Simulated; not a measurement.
# LaO2, r2SCAN: a self-consistent calculation at fixed positions

Program: an electronic-structure code (development build), plane waves with its own PAW datasets. The cell is a crystal's, with a point defect. It was generated, and needn't be a real material.

## Input

Lengths are in Å, energies in eV and positions fractional. Keys for the starting density, mixing and convergence are left out.

```yaml
crystal:
  lattice:
    - [3.727052, -0.020896, 0.012932]
    - [-1.881623, 3.19655, 0.013214]
    - [-1.847761, 1.110787, 6.167721]
  atoms:
    - { symbol: La, position: [0.492202, 0.514331, 0.505372] }
    - { symbol: O, position: [0.262472, 0.786731, 0.7098] }
    - { symbol: O, position: [0.764346, 0.234476, 0.290836] }
kpoints:
  mp_grid: { grid: [6, 6, 3], shift: [0.0, 0.5, 0.5] }
magnetization:
  spin_polarized: false
scf:
  occupations: { method: fermi_dirac }
  lower_state_search: "off"
hamiltonian:
  pseudopotentials: { kind: paw }
  xc: r2scan
basis:
  ecutwfc: 500
```

## Result

- Free energy: -7403.1519 eV per cell, -2467.7173 eV per atom (its zero depends on the PAW datasets)
- Energy extrapolated to zero smearing: -7403.0480 eV per cell
- Valence electrons: 23
- k-points at the start of the run: 54
- Spin: not polarised

Electrons near each atom are the smooth valence density's integral over a sphere (radii in Å: La 1.40, O 0.95). The spheres may overlap, only waves up to 11 Å⁻¹ are summed, and the values aren't ionic charges.

| Atom | Electrons |
|---|---|
| La 1 | 8.18 |
| O 2 | 5.52 |
| O 3 | 5.49 |

Long-wave Fourier components of the smooth valence density, as its integral over the cell times exp(-iG·r), in electrons:

| h k l | d, Å | Re | Im |
|---|---|---|---|
| 0 0 1 | 6.167 | -11.0 | 0.28 |
| 1 -1 -1 | 3.185 | -3.53 | -0.75 |
| 1 0 0 | 3.161 | -4.29 | -0.23 |
| 0 1 0 | 3.133 | -2.72 | 0.30 |
| 0 0 2 | 3.084 | -3.61 | -0.26 |
| 1 -1 0 | 3.052 | -4.91 | 0.73 |
| 0 1 1 | 3.024 | -4.98 | 0.11 |
| 1 0 -1 | 3.014 | -4.69 | 1.06 |
| 1 -1 -2 | 2.650 | 10.9 | 0.55 |
| 1 0 1 | 2.648 | 11.1 | -0.64 |
| 0 1 -1 | 2.608 | 10.5 | -0.65 |
| 1 -1 1 | 2.434 | 0.56 | -0.36 |
| 0 1 2 | 2.429 | 0.00 | 0.22 |
| 1 0 -2 | 2.406 | 1.11 | -0.60 |

This state isn't known to be the ground state.
